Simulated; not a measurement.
# SiS3Cu, r2SCAN: a self-consistent calculation at fixed positions

Program: an electronic-structure code (development build), plane waves with its own PAW datasets. The system is an isolated atom, molecule or cluster in a periodic box.

## Input

Lengths are in Å, energies in eV and positions fractional. Keys for the starting density, mixing and convergence are left out.

```yaml
crystal:
  lattice:
    - [12.897137, 0.0, 0.0]
    - [0.0, 17.060809, 0.0]
    - [0.0, 0.0, 15.761808]
  atoms:
    - { symbol: Si, position: [0.536698705, 0.526593811, 0.485316609] }
    - { symbol: S, position: [0.509506659, 0.649766887, 0.469832079] }
    - { symbol: S, position: [0.463301295, 0.487160209, 0.607314213] }
    - { symbol: Cu, position: [0.489116607, 0.350233113, 0.620902608], spin: 1 }
    - { symbol: S, position: [0.485767006, 0.465678692, 0.379097392] }
kpoints:
  mp_grid: { grid: [1, 1, 1], shift: [0.0, 0.0, 0.0] }
magnetization:
  spin_polarized: true
scf:
  occupations: { method: fermi_dirac, width: 0.0344 }
hamiltonian:
  pseudopotentials: { kind: paw }
  xc: r2scan
total_charge: 1
basis:
  ecutwfc: 500
```

## Result

- Free energy: -9977.3252 eV per cell, -1995.4650 eV per atom (its zero depends on the PAW datasets)
- Energy extrapolated to zero smearing: -9977.3247 eV per cell
- Valence electrons: 40
- k-points at the start of the run: 1
- Spin: collinear
- Total spin moment of the cell: about 2.0 μB

Electrons near each atom are the smooth valence density's integral over a sphere (radii in Å: Si 1.40, S 1.32, Cu 1.40). The spheres may overlap, only waves up to 11 Å⁻¹ are summed, and the values aren't ionic charges. The spin moments are the program's own, from other spheres that don't overlap.

| Atom | Electrons | Spin moment, μB |
|---|---|---|
| Si 1 | 3.55 | -0.05 |
| S 2 | 5.02 | 0.46 |
| S 3 | 5.11 | 0.21 |
| Cu 4 | 17.89 | 0.09 |
| S 5 | 5.09 | 0.42 |

Long-wave Fourier components of the smooth valence density, as its integral over the cell times exp(-iG·r), in electrons:

| h k l | d, Å | Re | Im |
|---|---|---|---|
| 0 1 0 | 17.061 | -29.2 | -11.2 |
| 0 0 1 | 15.762 | -31.2 | 10.9 |
| 1 0 0 | 12.897 | -38.4 | -1.98 |
| 0 1 1 | 11.577 | 33.2 | 0.63 |
| 0 1 -1 | 11.577 | 12.4 | 13.1 |
| 1 1 0 | 10.288 | 26.3 | 12.8 |
| 1 -1 0 | 10.288 | 29.5 | -9.58 |
| 1 0 1 | 9.982 | 31.3 | -9.43 |
| 1 0 -1 | 9.982 | 28.4 | 11.9 |
| 1 1 1 | 8.615 | -31.8 | -2.39 |
| 1 1 -1 | 8.615 | -9.20 | -13.4 |
| 1 -1 1 | 8.615 | -13.8 | 12.6 |
| 1 -1 -1 | 8.615 | -32.1 | -0.82 |
| 0 2 0 | 8.530 | 6.25 | 14.1 |

This state isn't known to be the ground state.
